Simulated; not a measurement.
# K2Cd8P6, PBE: a self-consistent calculation at fixed positions

Program: an electronic-structure code (development build), plane waves with its own PAW datasets. The cell is a slab in vacuum. It was generated, and needn't be a real material.

## Input

Lengths are in Å, energies in eV and positions fractional. Keys for the starting density, mixing and convergence are left out.

```yaml
crystal:
  lattice:
    - [12.736323, 0.0, 0.0]
    - [0.154556, -4.476181, 0.0]
    - [0.0, 0.0, 25.26828266]
  atoms:
    - { symbol: K, position: [0.470019, 0.902568, 0.46116813] }
    - { symbol: K, position: [0.42798, 0.459044, 0.60309654] }
    - { symbol: Cd, position: [0.224985, 0.398595, 0.48888126] }
    - { symbol: Cd, position: [0.179999, 0.957818, 0.62883521] }
    - { symbol: Cd, position: [0.71292, 0.380934, 0.43836481] }
    - { symbol: Cd, position: [0.655988, 0.906672, 0.57559334] }
    - { symbol: Cd, position: [0.886784, 0.856609, 0.40013679] }
    - { symbol: Cd, position: [0.850486, 0.397421, 0.53933] }
    - { symbol: Cd, position: [0.086444, 0.390597, 0.37386914] }
    - { symbol: Cd, position: [0.051287, 0.901452, 0.51853424] }
    - { symbol: P, position: [0.679459, 0.872972, 0.37116479] }
    - { symbol: P, position: [0.634148, 0.389549, 0.5274667] }
    - { symbol: P, position: [0.2939, 0.390611, 0.39676426] }
    - { symbol: P, position: [0.237215, 0.902314, 0.53787399] }
    - { symbol: P, position: [0.968756, 0.38336, 0.46323665] }
    - { symbol: P, position: [0.914632, 0.937185, 0.60430423] }
kpoints:
  mp_grid: { grid: [2, 4, 1], shift: [0.0, 0.5, 0.0] }
magnetization:
  spin_polarized: false
scf:
  occupations: { method: fermi_dirac }
hamiltonian:
  pseudopotentials: { kind: paw }
  xc: pbe
basis:
  ecutwfc: 420
efield:
  axis: 3
  dipole_correction: true
```

## Result

- Free energy: -73641.0135 eV per cell, -4602.5633 eV per atom (its zero depends on the PAW datasets)
- Energy extrapolated to zero smearing: -73640.8907 eV per cell
- Valence electrons: 208
- k-points at the start of the run: 4
- Spin: not polarised

Electrons near each atom are the smooth valence density's integral over a sphere (radii in Å: K 1.40, Cd 1.40, P 1.39). The spheres may overlap, only waves up to 11 Å⁻¹ are summed, and the values aren't ionic charges.

| Atom | Electrons |
|---|---|
| K 1 | 7.81 |
| K 2 | 7.81 |
| Cd 3 | 18.83 |
| Cd 4 | 18.67 |
| Cd 5 | 18.71 |
| Cd 6 | 18.69 |
| Cd 7 | 18.59 |
| Cd 8 | 18.74 |
| Cd 9 | 18.59 |
| Cd 10 | 18.76 |
| P 11 | 4.04 |
| P 12 | 4.48 |
| P 13 | 4.12 |
| P 14 | 4.60 |
| P 15 | 4.38 |
| P 16 | 4.05 |

Long-wave Fourier components of the smooth valence density, as its integral over the cell times exp(-iG·r), in electrons:

| h k l | d, Å | Re | Im |
|---|---|---|---|
| 0 0 1 | 25.268 | -180 | -3.58 |
| 1 0 0 | 12.729 | 44.0 | 7.10 |
| 0 0 2 | 12.634 | 110 | 4.16 |
| 1 0 1 | 11.368 | -26.5 | -21.4 |
| 1 0 -1 | 11.368 | -45.9 | 2.59 |
| 1 0 2 | 8.967 | 5.57 | 30.3 |
| 1 0 -2 | 8.967 | 30.2 | -4.22 |
| 0 0 3 | 8.423 | -33.7 | -0.53 |
| 1 0 3 | 7.024 | 5.18 | -23.0 |
| 1 0 -3 | 7.024 | -6.39 | 1.36 |
| 2 0 0 | 6.364 | -25.1 | -27.8 |
| 0 0 4 | 6.317 | -17.8 | -6.06 |
| 2 0 1 | 6.172 | 27.7 | 14.6 |
| 2 0 -1 | 6.172 | 16.7 | 28.4 |

This state isn't known to be the ground state.
